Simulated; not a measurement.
# Li4Ti4O8, PBE +U: a self-consistent calculation at fixed positions

Program: an electronic-structure code (development build), plane waves with its own PAW datasets. The cell is a known structure type with other elements put in, at an estimated volume. It was generated, and needn't be a real material.

## Input

Lengths are in Å, energies in eV and positions fractional. Keys for the starting density, mixing and convergence are left out.

```yaml
crystal:
  lattice:
    - [4.6628583, 5.85975458, 0.0]
    - [4.6628583, -5.85975458, 0.0]
    - [0.0, 0.0, 2.8617593]
  atoms:
    - { symbol: Li, position: [0.1805, 0.0695, 0.25] }
    - { symbol: Li, position: [0.6805, 0.5695, 0.25] }
    - { symbol: Li, position: [0.3195, 0.4305, 0.75] }
    - { symbol: Li, position: [0.8195, 0.9305, 0.75] }
    - { symbol: Ti, position: [0.4412, 0.8088, 0.25], spin: 1.0 }
    - { symbol: Ti, position: [0.9412, 0.3088, 0.25], spin: -1.0 }
    - { symbol: Ti, position: [0.0588, 0.6912, 0.75], spin: 1.0 }
    - { symbol: Ti, position: [0.5588, 0.1912, 0.75], spin: -1.0 }
    - { symbol: O, position: [0.4453, 0.3047, 0.25] }
    - { symbol: O, position: [0.9453, 0.8047, 0.25] }
    - { symbol: O, position: [0.0547, 0.1953, 0.75] }
    - { symbol: O, position: [0.5547, 0.6953, 0.75] }
    - { symbol: O, position: [0.17465, 0.57535, 0.25] }
    - { symbol: O, position: [0.67465, 0.07535, 0.25] }
    - { symbol: O, position: [0.32535, 0.92465, 0.75] }
    - { symbol: O, position: [0.82535, 0.42465, 0.75] }
kpoints:
  mp_grid: { grid: [3, 3, 6], shift: [0.0, 0.0, 0.0] }
magnetization:
  spin_polarized: true
scf:
  occupations: { method: methfessel_paxton, width: 0.2725 }
hamiltonian:
  pseudopotentials: { kind: paw }
  xc: pbe
  hubbard:
    projectors: all-electron-ortho-atomic
    sites: [{ species: Ti, l: d, u_eff: 3.66 }]
basis:
  ecutwfc: 420
```

## Result

- Free energy: -15365.8762 eV per cell, -960.3673 eV per atom (its zero depends on the PAW datasets)
- Energy extrapolated to zero smearing: -15365.8762 eV per cell
- Valence electrons: 108
- k-points at the start of the run: 28 (the crystal's symmetry wasn't imposed)
- Spin: collinear
- Total spin moment of the cell: about 0.0 μB

Electrons near each atom are the smooth valence density's integral over a sphere (radii in Å: Li 1.40, Ti 1.40, O 0.95). The spheres may overlap, only waves up to 11 Å⁻¹ are summed, and the values aren't ionic charges. The spin moments are the program's own, from other spheres that don't overlap.

| Atom | Electrons | Spin moment, μB |
|---|---|---|
| Li 1 | 3.16 | 0.00 |
| Li 2 | 3.16 | 0.00 |
| Li 3 | 3.16 | 0.00 |
| Li 4 | 3.16 | 0.00 |
| Ti 5 | 11.66 | 0.67 |
| Ti 6 | 11.66 | -0.67 |
| Ti 7 | 11.66 | 0.67 |
| Ti 8 | 11.66 | -0.67 |
| O 9 | 5.77 | 0.00 |
| O 10 | 5.77 | 0.00 |
| O 11 | 5.77 | 0.00 |
| O 12 | 5.77 | 0.00 |
| O 13 | 5.79 | 0.00 |
| O 14 | 5.79 | 0.00 |
| O 15 | 5.79 | 0.00 |
| O 16 | 5.79 | 0.00 |

Long-wave Fourier components of the smooth valence density, as its integral over the cell times exp(-iG·r), in electrons:

| h k l | d, Å | Re | Im |
|---|---|---|---|
| 1 -1 0 | 5.860 | -23.5 | 0.00 |
| 0 2 0 | 3.649 | -23.0 | 0.00 |
| 2 0 0 | 3.649 | 23.0 | 0.00 |
| 2 -2 0 | 2.930 | 0.90 | 0.00 |
| 1 -1 1 | 2.571 | 11.2 | -0.16 |
| 1 -1 -1 | 2.571 | -11.2 | -0.16 |
| 1 -3 0 | 2.481 | 1.03 | 0.00 |
| 3 -1 0 | 2.481 | -1.04 | 0.00 |
| 1 1 1 | 2.439 | 0.01 | -0.02 |
| 1 1 -1 | 2.439 | -0.01 | -0.02 |
| 2 2 0 | 2.331 | -59.3 | 0.00 |
| 0 2 1 | 2.252 | 7.57 | 0.14 |
| 0 2 -1 | 2.252 | -7.57 | 0.14 |
| 2 0 1 | 2.252 | 7.57 | 0.13 |

This state isn't known to be the ground state.
